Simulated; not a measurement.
# CsZn4As3, PBE: a self-consistent calculation at fixed positions

Program: an electronic-structure code (development build), plane waves with its own PAW datasets. The cell is a known structure type with other elements put in, at an estimated volume. It was generated, and needn't be a real material.

## Input

Lengths are in Å, energies in eV and positions fractional. Keys for the starting density, mixing and convergence are left out.

```yaml
crystal:
  lattice:
    - [4.230321, 0.0, 0.0]
    - [0.0, 4.230321, 0.0]
    - [0.0, 0.0, 10.501264]
  atoms:
    - { symbol: Cs, position: [0.0, 0.0, 0.5] }
    - { symbol: Zn, position: [0.0, 0.5, 0.15912] }
    - { symbol: Zn, position: [0.5, 0.0, 0.15912] }
    - { symbol: Zn, position: [0.0, 0.5, 0.84088] }
    - { symbol: Zn, position: [0.5, 0.0, 0.84088] }
    - { symbol: As, position: [0.5, 0.5, 0.29233] }
    - { symbol: As, position: [0.5, 0.5, 0.70767] }
    - { symbol: As, position: [0.0, 0.0, 0.0] }
kpoints:
  mp_grid: { grid: [4, 4, 2], shift: [0.0, 0.0, 0.5] }
magnetization:
  spin_polarized: false
scf:
  occupations: { method: fermi_dirac }
  lower_state_search: "off"
hamiltonian:
  pseudopotentials: { kind: paw }
  xc: pbe
basis:
  ecutwfc: 420
```

## Result

- Free energy: -33517.5310 eV per cell, -4189.6914 eV per atom (its zero depends on the PAW datasets)
- Energy extrapolated to zero smearing: -33517.5145 eV per cell
- Valence electrons: 102
- k-points at the start of the run: 6
- Spin: not polarised

Electrons near each atom are the smooth valence density's integral over a sphere (radii in Å: Cs 1.40, Zn 1.40, As 1.40). The spheres may overlap, only waves up to 11 Å⁻¹ are summed, and the values aren't ionic charges.

| Atom | Electrons |
|---|---|
| Cs 1 | 6.73 |
| Zn 2 | 11.21 |
| Zn 3 | 11.21 |
| Zn 4 | 11.21 |
| Zn 5 | 11.21 |
| As 6 | 14.16 |
| As 7 | 14.16 |
| As 8 | 14.17 |

Long-wave Fourier components of the smooth valence density, as its integral over the cell times exp(-iG·r), in electrons:

| h k l | d, Å | Re | Im |
|---|---|---|---|
| 0 0 1 | 10.501 | 23.8 | 0.00 |
| 0 0 2 | 5.251 | -20.8 | 0.00 |
| 0 1 0 | 4.230 | -7.27 | 0.00 |
| 1 0 0 | 4.230 | -7.27 | 0.00 |
| 0 1 1 | 3.924 | 13.3 | 0.00 |
| 0 1 -1 | 3.924 | 13.3 | 0.00 |
| 1 0 1 | 3.924 | 13.3 | 0.00 |
| 1 0 -1 | 3.924 | 13.3 | 0.00 |
| 0 0 3 | 3.500 | -12.9 | 0.00 |
| 0 1 2 | 3.294 | 32.7 | 0.00 |
| 0 1 -2 | 3.294 | 32.7 | 0.00 |
| 1 0 2 | 3.294 | 32.7 | 0.00 |
| 1 0 -2 | 3.294 | 32.7 | 0.00 |
| 1 1 0 | 2.991 | -0.38 | 0.00 |

This state isn't known to be the ground state.
